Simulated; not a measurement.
# GdPd3B, PBE: a self-consistent calculation at fixed positions

Program: an electronic-structure code (development build), plane waves with its own PAW datasets. The cell is disordered. It was generated, and needn't be a real material.

## Input

Lengths are in Å, energies in eV and positions fractional. Keys for the starting density, mixing and convergence are left out.

```yaml
crystal:
  lattice:
    - [3.829856, -0.312119, -0.674225]
    - [-0.232706, 4.501061, -0.100833]
    - [0.703323, 0.044888, 4.428772]
  atoms:
    - { symbol: Gd, position: [0.299211, 0.085582, 0.663925] }
    - { symbol: Pd, position: [0.85581, 0.49651, 0.490351] }
    - { symbol: Pd, position: [0.335612, 0.594728, 0.074633] }
    - { symbol: Pd, position: [0.885693, 0.925835, 0.154322] }
    - { symbol: B, position: [0.765261, 0.349486, 0.999972] }
kpoints:
  mp_grid: { grid: [5, 4, 4], shift: [0.5, 0.5, 0.5] }
magnetization:
  spin_polarized: false
scf:
  occupations: { method: fermi_dirac }
  lower_state_search: "off"
hamiltonian:
  pseudopotentials: { kind: paw }
  xc: pbe
basis:
  ecutwfc: 420
```

## Result

- Free energy: -30400.7841 eV per cell, -6080.1568 eV per atom (its zero depends on the PAW datasets)
- Energy extrapolated to zero smearing: -30400.3521 eV per cell
- Valence electrons: 75
- k-points at the start of the run: 40
- Spin: not polarised

Electrons near each atom are the smooth valence density's integral over a sphere (radii in Å: Gd 1.40, Pd 1.40, B 1.15). The spheres may overlap, only waves up to 11 Å⁻¹ are summed, and the values aren't ionic charges.

| Atom | Electrons |
|---|---|
| Gd 1 | 16.02 |
| Pd 2 | 17.50 |
| Pd 3 | 17.61 |
| Pd 4 | 17.68 |
| B 5 | 2.80 |

Long-wave Fourier components of the smooth valence density, as its integral over the cell times exp(-iG·r), in electrons:

| h k l | d, Å | Re | Im |
|---|---|---|---|
| 0 0 1 | 4.483 | 1.79 | -7.80 |
| 0 1 0 | 4.471 | -3.15 | 5.69 |
| 1 0 0 | 3.869 | 8.06 | -2.18 |
| 0 1 -1 | 3.202 | -8.85 | 6.74 |
| 0 1 1 | 3.130 | 15.9 | 15.4 |
| 1 -1 0 | 3.129 | 4.58 | -5.60 |
| 1 0 -1 | 2.959 | -16.6 | 0.46 |
| 1 0 1 | 2.900 | 4.96 | -14.6 |
| 1 1 0 | 2.757 | 1.05 | -1.22 |
| 1 -1 -1 | 2.566 | -4.26 | 27.9 |
| 1 -1 1 | 2.565 | 23.3 | 16.6 |
| 1 1 -1 | 2.379 | 5.72 | 29.8 |
| 1 1 1 | 2.319 | 31.0 | 6.31 |
| 0 0 2 | 2.241 | 7.65 | -20.7 |

This state isn't known to be the ground state.
